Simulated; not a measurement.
# Pd2Rb2, r2SCAN with spin-orbit coupling: a self-consistent calculation at fixed positions

Program: an electronic-structure code (development build), plane waves with its own PAW datasets. The cell is a known structure type with other elements put in, at an estimated volume. It was generated, and needn't be a real material.

## Input

Lengths are in Å, energies in eV and positions fractional. Keys for the starting density, mixing and convergence are left out.

```yaml
crystal:
  lattice:
    - [4.540201, 0.0, 0.0]
    - [-2.2701, 3.931931, 0.0]
    - [0.0, 0.0, 6.280204]
  atoms:
    - { symbol: Pd, position: [0.0, 0.0, 0.0], spin: 1, spin_axis: [0.0, 0.0, 1.0] }
    - { symbol: Pd, position: [0.0, 0.0, 0.5], spin: 1, spin_axis: [0.0, 0.0, 1.0] }
    - { symbol: Rb, position: [0.33333, 0.66667, 0.25] }
    - { symbol: Rb, position: [0.66666, 0.33333, 0.75] }
kpoints:
  mp_grid: { grid: [5, 5, 3], shift: [0.0, 0.0, 0.0] }
magnetization:
  noncollinear: true
  spin_orbit: true
scf:
  occupations: { method: fermi_dirac }
hamiltonian:
  pseudopotentials: { kind: paw_fr }
  xc: r2scan
basis:
  ecutwfc: 500
```

## Result

- Free energy: -20502.7080 eV per cell, -5125.6770 eV per atom (its zero depends on the PAW datasets)
- Energy extrapolated to zero smearing: -20502.6776 eV per cell
- Valence electrons: 54
- k-points at the start of the run: 10
- Spin: spinor wavefunctions, with every site's spin moment under 0.01 μB

Electrons near each atom are the smooth valence density's integral over a sphere (radii in Å: Pd 1.40, Rb 1.40). The spheres may overlap, only waves up to 11 Å⁻¹ are summed, and the values aren't ionic charges.

| Atom | Electrons |
|---|---|
| Pd 1 | 17.22 |
| Pd 2 | 17.22 |
| Rb 3 | 7.55 |
| Rb 4 | 7.55 |

Long-wave Fourier components of the smooth valence density, as its integral over the cell times exp(-iG·r), in electrons:

| h k l | d, Å | Re | Im |
|---|---|---|---|
| 0 1 0 | 3.932 | 22.4 | 0.00 |
| 1 -1 0 | 3.932 | 22.4 | 0.00 |
| 1 0 0 | 3.932 | 22.4 | 0.00 |
| 0 1 1 | 3.333 | 8.16 | 0.00 |
| 0 1 -1 | 3.333 | -8.16 | 0.00 |
| 1 0 1 | 3.333 | -8.16 | 0.00 |
| 1 0 -1 | 3.333 | 8.16 | 0.00 |
| 1 -1 1 | 3.333 | 8.16 | 0.00 |
| 1 -1 -1 | 3.333 | -8.16 | 0.00 |
| 0 0 2 | 3.140 | 15.6 | 0.00 |
| 0 1 2 | 2.454 | 22.6 | 0.00 |
| 0 1 -2 | 2.454 | 22.6 | 0.00 |
| 1 0 2 | 2.454 | 22.6 | 0.00 |
| 1 0 -2 | 2.454 | 22.6 | 0.00 |

This state isn't known to be the ground state.
